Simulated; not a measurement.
# Os2MoMgO6, BLYP: a self-consistent calculation at fixed positions

Program: an electronic-structure code (development build), plane waves with its own PAW datasets. The cell is a known structure type with other elements put in, at an estimated volume. It was generated, and needn't be a real material.

## Input

Lengths are in Å, energies in eV and positions fractional. Keys for the starting density, mixing and convergence are left out.

```yaml
crystal:
  lattice:
    - [-0.001335, 5.0925, 0.0]
    - [5.091284, 0.0, 0.0]
    - [2.545606, 2.544856, -3.622123]
  atoms:
    - { symbol: Os, position: [0.25154, 0.7515, 0.4998] }
    - { symbol: Os, position: [0.74846, 0.2485, 0.5002] }
    - { symbol: Mo, position: [0.0, 0.0, 0.0] }
    - { symbol: Mg, position: [0.5, 0.5, 0.0] }
    - { symbol: O, position: [0.23148, 0.2408, 0.50606] }
    - { symbol: O, position: [0.76852, 0.7592, 0.49394] }
    - { symbol: O, position: [0.2188, 0.25862, 0.01536] }
    - { symbol: O, position: [0.7812, 0.74138, 0.98464] }
    - { symbol: O, position: [0.26686, 0.77728, 0.0164] }
    - { symbol: O, position: [0.73314, 0.22272, 0.9836] }
kpoints:
  mp_grid: { grid: [4, 4, 5], shift: [0.5, 0.5, 0.5] }
magnetization:
  spin_polarized: false
scf:
  occupations: { method: gaussian, width: 0.1346 }
  lower_state_search: "off"
hamiltonian:
  pseudopotentials: { kind: paw }
  xc: blyp
basis:
  ecutwfc: 420
```

## Result

- Free energy: -33115.8824 eV per cell, -3311.5882 eV per atom (its zero depends on the PAW datasets)
- Energy extrapolated to zero smearing: -33115.8417 eV per cell
- Valence electrons: 92
- k-points at the start of the run: 40
- Spin: not polarised

Electrons near each atom are the smooth valence density's integral over a sphere (radii in Å: Os 1.40, Mo 1.40, Mg 1.40, O 0.95). The spheres may overlap, only waves up to 11 Å⁻¹ are summed, and the values aren't ionic charges.

| Atom | Electrons |
|---|---|
| Os 1 | 14.37 |
| Os 2 | 14.37 |
| Mo 3 | 15.73 |
| Mg 4 | 11.92 |
| O 5 | 5.87 |
| O 6 | 5.87 |
| O 7 | 5.88 |
| O 8 | 5.88 |
| O 9 | 5.88 |
| O 10 | 5.88 |

Long-wave Fourier components of the smooth valence density, as its integral over the cell times exp(-iG·r), in electrons:

| h k l | d, Å | Re | Im |
|---|---|---|---|
| 1 0 0 | 4.167 | 3.53 | 0.00 |
| 0 1 1 | 4.166 | 2.50 | 0.00 |
| 1 0 1 | 4.165 | -0.07 | 0.00 |
| 0 1 0 | 4.165 | 3.65 | 0.00 |
| 0 0 1 | 3.622 | 5.15 | 0.00 |
| 1 -1 0 | 3.601 | 5.01 | 0.00 |
| 1 1 1 | 3.600 | 4.52 | 0.00 |
| 1 -1 -1 | 2.554 | 19.9 | 0.00 |
| 1 1 0 | 2.554 | 20.1 | 0.00 |
| 1 -1 1 | 2.553 | 20.1 | 0.00 |
| 1 1 2 | 2.553 | 19.4 | 0.00 |
| 2 0 1 | 2.546 | 20.7 | 0.00 |
| 0 2 1 | 2.546 | 21.0 | 0.00 |
| 1 0 -1 | 2.182 | 0.04 | 0.00 |

This state isn't known to be the ground state.
